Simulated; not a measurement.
# TeCd, PBE: a self-consistent calculation at fixed positions

Program: an electronic-structure code (development build), plane waves with its own PAW datasets. The cell matches entry 1010539 of the Crystallography Open Database, at 0.945 times its volume per atom.

## Input

Lengths are in Å, energies in eV and positions fractional. Keys for the starting density, mixing and convergence are left out.

```yaml
crystal:
  lattice:
    - [0.0, 3.145369, 3.145369]
    - [3.145369, 0.0, 3.145369]
    - [3.145369, 3.145369, 0.0]
  atoms:
    - { symbol: Te, position: [0.25, 0.25, 0.25] }
    - { symbol: Cd, position: [0.0, 0.0, 0.0] }
kpoints:
  mp_grid: { grid: [5, 5, 5], shift: [0.0, 0.0, 0.0] }
magnetization:
  spin_polarized: false
scf:
  occupations: { method: fermi_dirac }
  lower_state_search: "off"
hamiltonian:
  pseudopotentials: { kind: paw }
  xc: pbe
basis:
  ecutwfc: 420
```

## Result

- Free energy: -15235.1059 eV per cell, -7617.5529 eV per atom (its zero depends on the PAW datasets)
- Energy extrapolated to zero smearing: -15235.1058 eV per cell
- Valence electrons: 36
- k-points at the start of the run: 10
- Spin: not polarised

Electrons near each atom are the smooth valence density's integral over a sphere (radii in Å: Te 1.40, Cd 1.40). The spheres may overlap, only waves up to 11 Å⁻¹ are summed, and the values aren't ionic charges.

| Atom | Electrons |
|---|---|
| Te 1 | 14.27 |
| Cd 2 | 18.86 |

Long-wave Fourier components of the smooth valence density, as its integral over the cell times exp(-iG·r), in electrons:

| h k l | d, Å | Re | Im |
|---|---|---|---|
| 0 1 0 | 3.632 | 15.0 | -10.9 |
| 1 0 0 | 3.632 | 15.0 | -10.9 |
| 1 1 1 | 3.632 | 15.0 | 10.9 |
| 0 0 1 | 3.632 | 15.0 | -10.9 |
| 0 1 1 | 3.145 | 4.07 | 0.00 |
| 1 0 1 | 3.145 | 4.07 | 0.00 |
| 1 1 0 | 3.145 | 4.07 | 0.00 |
| 1 -1 0 | 2.224 | 17.3 | 0.00 |
| 0 1 -1 | 2.224 | 17.3 | 0.00 |
| 1 0 -1 | 2.224 | 17.3 | 0.00 |
| 1 1 2 | 2.224 | 17.3 | 0.00 |
| 1 2 1 | 2.224 | 17.3 | 0.00 |
| 2 1 1 | 2.224 | 17.3 | 0.00 |
| 0 2 1 | 1.897 | 8.60 | 5.51 |

This state isn't known to be the ground state.
